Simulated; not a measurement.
# Cd3Gd3Mg3, r2SCAN: a self-consistent calculation at fixed positions

Program: an electronic-structure code (development build), plane waves with its own PAW datasets. The cell is a known structure type with other elements put in, then strained and with its atoms displaced. It was generated, and needn't be a real material.

## Input

Lengths are in Å, energies in eV and positions fractional. Keys for the starting density, mixing and convergence are left out.

```yaml
crystal:
  lattice:
    - [3.789201, 6.34699, 0.029695]
    - [-3.804421, 6.355777, -0.00939]
    - [0.023948, 0.007183, 4.60593]
  atoms:
    - { symbol: Cd, position: [0.312663, 0.342454, 0.528785] }
    - { symbol: Cd, position: [0.678382, 0.6503, 0.491204] }
    - { symbol: Gd, position: [0.580421, 0.432989, 0.983012] }
    - { symbol: Gd, position: [0.42815, 0.008481, 0.001417] }
    - { symbol: Gd, position: [0.996721, 0.564918, 0.000763] }
    - { symbol: Cd, position: [0.995562, 0.010312, 0.00096] }
    - { symbol: Mg, position: [0.22926, 0.764488, 0.5048] }
    - { symbol: Mg, position: [0.764842, 0.970163, 0.509187] }
    - { symbol: Mg, position: [0.994702, 0.237041, 0.493747] }
kpoints:
  mp_grid: { grid: [3, 3, 4], shift: [0.5, 0.5, 0.0] }
magnetization:
  spin_polarized: false
scf:
  occupations: { method: fermi_dirac }
  lower_state_search: standard
hamiltonian:
  pseudopotentials: { kind: paw }
  xc: r2scan
basis:
  ecutwfc: 500
```

## Result

- Free energy: -58600.6507 eV per cell, -6511.1834 eV per atom (its zero depends on the PAW datasets)
- Energy extrapolated to zero smearing: -58600.4035 eV per cell
- Valence electrons: 144
- k-points at the start of the run: 19
- Spin: not polarised

Electrons near each atom are the smooth valence density's integral over a sphere (radii in Å: Cd 1.40, Gd 1.40, Mg 1.40). The spheres may overlap, only waves up to 11 Å⁻¹ are summed, and the values aren't ionic charges.

| Atom | Electrons |
|---|---|
| Cd 1 | 18.93 |
| Cd 2 | 18.97 |
| Gd 3 | 15.82 |
| Gd 4 | 15.80 |
| Gd 5 | 15.83 |
| Cd 6 | 18.90 |
| Mg 7 | 8.94 |
| Mg 8 | 8.97 |
| Mg 9 | 9.02 |

Long-wave Fourier components of the smooth valence density, as its integral over the cell times exp(-iG·r), in electrons:

| h k l | d, Å | Re | Im |
|---|---|---|---|
| 0 1 0 | 6.524 | -5.07 | -0.99 |
| 1 0 0 | 6.511 | 2.28 | 1.51 |
| 1 1 0 | 6.351 | -4.72 | -2.73 |
| 0 0 1 | 4.606 | 0.01 | 3.69 |
| 1 -1 0 | 3.797 | 25.9 | -5.94 |
| 1 0 1 | 3.779 | 11.2 | -1.06 |
| 0 1 -1 | 3.776 | 10.5 | -1.07 |
| 0 1 1 | 3.750 | 16.3 | -4.95 |
| 1 0 -1 | 3.742 | 6.31 | 3.22 |
| 1 1 1 | 3.734 | 8.80 | -0.65 |
| 1 1 -1 | 3.723 | 16.2 | -1.40 |
| 1 2 0 | 3.702 | 21.6 | -2.60 |
| 2 1 0 | 3.694 | 26.6 | 7.34 |
| 0 2 0 | 3.262 | 22.7 | -0.44 |

This state isn't known to be the ground state.
